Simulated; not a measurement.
# Y4F12, r2SCAN: a self-consistent calculation at fixed positions

Program: an electronic-structure code (development build), plane waves with its own PAW datasets. The cell is strained, with displaced atoms. It was generated, and needn't be a real material.

## Input

Lengths are in Å, energies in eV and positions fractional. Keys for the starting density, mixing and convergence are left out.

```yaml
crystal:
  lattice:
    - [6.377664, -0.085507, -0.107732]
    - [-0.092196, 6.94114, 0.131445]
    - [-0.074495, 0.084298, 4.302437]
  atoms:
    - { symbol: "Y", position: [0.361863, 0.245265, 0.049382] }
    - { symbol: "Y", position: [0.132566, 0.74758, 0.556135] }
    - { symbol: "Y", position: [0.855339, 0.241574, 0.445581] }
    - { symbol: "Y", position: [0.6243, 0.759629, 0.937083] }
    - { symbol: F, position: [0.163632, 0.058847, 0.364186] }
    - { symbol: F, position: [0.321527, 0.936733, 0.855025] }
    - { symbol: F, position: [0.666388, 0.433624, 0.157493] }
    - { symbol: F, position: [0.834879, 0.562649, 0.626567] }
    - { symbol: F, position: [0.828915, 0.938453, 0.627877] }
    - { symbol: F, position: [0.665651, 0.0635, 0.138187] }
    - { symbol: F, position: [0.338052, 0.55946, 0.855887] }
    - { symbol: F, position: [0.160325, 0.439788, 0.351902] }
    - { symbol: F, position: [0.527704, 0.252256, 0.588029] }
    - { symbol: F, position: [0.970996, 0.750139, 0.119102] }
    - { symbol: F, position: [0.0342, 0.249473, 0.914228] }
    - { symbol: F, position: [0.481642, 0.751624, 0.394069] }
kpoints:
  mp_grid: { grid: [3, 3, 4], shift: [0.5, 0.0, 0.0] }
magnetization:
  spin_polarized: false
scf:
  occupations: { method: gaussian, width: 0.0412 }
  lower_state_search: "off"
hamiltonian:
  pseudopotentials: { kind: paw }
  xc: r2scan
basis:
  ecutwfc: 500
```

## Result

- Free energy: -25192.2177 eV per cell, -1574.5136 eV per atom (its zero depends on the PAW datasets)
- Energy extrapolated to zero smearing: -25192.2177 eV per cell
- Valence electrons: 128
- k-points at the start of the run: 19
- Spin: not polarised

Electrons near each atom are the smooth valence density's integral over a sphere (radii in Å: Y 1.40, F 0.96). The spheres may overlap, only waves up to 11 Å⁻¹ are summed, and the values aren't ionic charges.

| Atom | Electrons |
|---|---|
| Y 1 | 8.83 |
| Y 2 | 8.91 |
| Y 3 | 8.92 |
| Y 4 | 8.80 |
| F 5 | 6.80 |
| F 6 | 6.80 |
| F 7 | 6.80 |
| F 8 | 6.78 |
| F 9 | 6.81 |
| F 10 | 6.81 |
| F 11 | 6.80 |
| F 12 | 6.78 |
| F 13 | 6.79 |
| F 14 | 6.79 |
| F 15 | 6.79 |
| F 16 | 6.78 |

Long-wave Fourier components of the smooth valence density, as its integral over the cell times exp(-iG·r), in electrons:

| h k l | d, Å | Re | Im |
|---|---|---|---|
| 0 1 0 | 6.936 | 1.11 | -0.09 |
| 1 0 0 | 6.373 | -0.20 | 0.19 |
| 1 -1 0 | 4.754 | -0.20 | 0.16 |
| 1 1 0 | 4.634 | 0.17 | 0.47 |
| 0 0 1 | 4.298 | -1.82 | -1.95 |
| 0 1 1 | 3.717 | -8.23 | -0.55 |
| 1 0 -1 | 3.620 | -13.3 | -1.44 |
| 0 1 -1 | 3.593 | 9.08 | -1.56 |
| 1 0 1 | 3.510 | -9.59 | -3.64 |
| 0 2 0 | 3.468 | -13.8 | 0.18 |
| 1 -1 -1 | 3.272 | 9.97 | 1.53 |
| 2 0 0 | 3.187 | -3.96 | -2.01 |
| 1 1 1 | 3.153 | -9.01 | -0.98 |
| 1 1 -1 | 3.150 | -9.99 | -1.18 |

This state isn't known to be the ground state.
